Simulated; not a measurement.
# Cr2Pb4Sr2ZnN2, a composed functional +U: a self-consistent calculation at fixed positions

Program: an electronic-structure code (development build), plane waves with its own PAW datasets. The cell is a stack of two films. It was generated, and needn't be a real material.

## Input

Lengths are in Å, energies in eV and positions fractional. Keys for the starting density, mixing and convergence are left out.

```yaml
crystal:
  lattice:
    - [6.575006, -0.024912, -0.031459]
    - [2.773145, 6.414998, 0.084187]
    - [-0.043408, 0.13434, 8.978577]
  atoms:
    - { symbol: Cr, position: [0.609653, 0.367649, 0.563863], spin: 3.0 }
    - { symbol: Cr, position: [0.547993, 0.012203, 0.104927], spin: 3.0 }
    - { symbol: Pb, position: [0.487552, 0.529859, 0.092215] }
    - { symbol: Pb, position: [0.692022, 0.839363, 0.57544] }
    - { symbol: Pb, position: [0.117272, 0.437089, 0.349443] }
    - { symbol: Pb, position: [0.040021, 0.927253, 0.324509] }
    - { symbol: Sr, position: [0.850653, 0.493464, 0.834251] }
    - { symbol: Sr, position: [0.147424, 0.871952, 0.839381] }
    - { symbol: Zn, position: [0.489955, 0.155018, 0.844588] }
    - { symbol: "N", position: [0.659468, 0.868117, 0.842919] }
    - { symbol: "N", position: [0.367245, 0.436183, 0.839073] }
kpoints:
  mp_grid: { grid: [3, 3, 2], shift: [0.5, 0.5, 0.0] }
magnetization:
  spin_polarized: true
scf:
  occupations: { method: fermi_dirac }
hamiltonian:
  pseudopotentials: { kind: paw }
  xc: { exchange: r2scan, correlation: pbesol }
  hubbard: { projectors: atomic, sites: [{ species: Cr, l: d, u_eff: 5.98 }] }
basis:
  ecutwfc: 500
```

## Result

- Free energy: -65733.7566 eV per cell, -5975.7961 eV per atom (its zero depends on the PAW datasets)
- Energy extrapolated to zero smearing: -65733.6822 eV per cell
- Valence electrons: 126
- k-points at the start of the run: 10
- Spin: collinear
- Total spin moment of the cell: about 10.3 μB

Electrons near each atom are the smooth valence density's integral over a sphere (radii in Å: Cr 1.40, Pb 1.40, Sr 1.40, Zn 1.40, N 1.02). The spheres may overlap, only waves up to 11 Å⁻¹ are summed, and the values aren't ionic charges. The spin moments are the program's own, from other spheres that don't overlap.

| Atom | Electrons | Spin moment, μB |
|---|---|---|
| Cr 1 | 12.76 | 4.45 |
| Cr 2 | 12.82 | 4.09 |
| Pb 3 | 11.94 | -0.03 |
| Pb 4 | 11.96 | -0.02 |
| Pb 5 | 11.85 | -0.01 |
| Pb 6 | 11.86 | -0.03 |
| Sr 7 | 8.05 | 0.02 |
| Sr 8 | 7.92 | 0.01 |
| Zn 9 | 12.01 | 0.01 |
| N 10 | 4.74 | -0.04 |
| N 11 | 4.67 | 0.00 |

Long-wave Fourier components of the smooth valence density, as its integral over the cell times exp(-iG·r), in electrons:

| h k l | d, Å | Re | Im |
|---|---|---|---|
| 0 0 1 | 8.975 | 5.02 | 6.60 |
| 0 1 0 | 6.423 | 0.73 | 0.85 |
| 1 0 0 | 6.044 | -24.7 | 10.8 |
| 1 1 0 | 5.649 | -5.02 | 19.9 |
| 0 1 1 | 5.299 | 7.98 | -0.83 |
| 0 1 -1 | 5.151 | 3.52 | 0.70 |
| 1 0 -1 | 5.062 | -5.86 | 5.77 |
| 1 0 1 | 4.966 | -34.2 | -22.9 |
| 1 1 1 | 4.796 | -3.58 | -5.87 |
| 1 1 -1 | 4.766 | -3.38 | 5.64 |
| 0 0 2 | 4.488 | -1.70 | 9.61 |
| 0 1 2 | 3.732 | -1.79 | -0.59 |
| 1 -1 0 | 3.730 | 2.84 | -8.83 |
| 1 0 -2 | 3.639 | -40.0 | -19.2 |

This state isn't known to be the ground state.
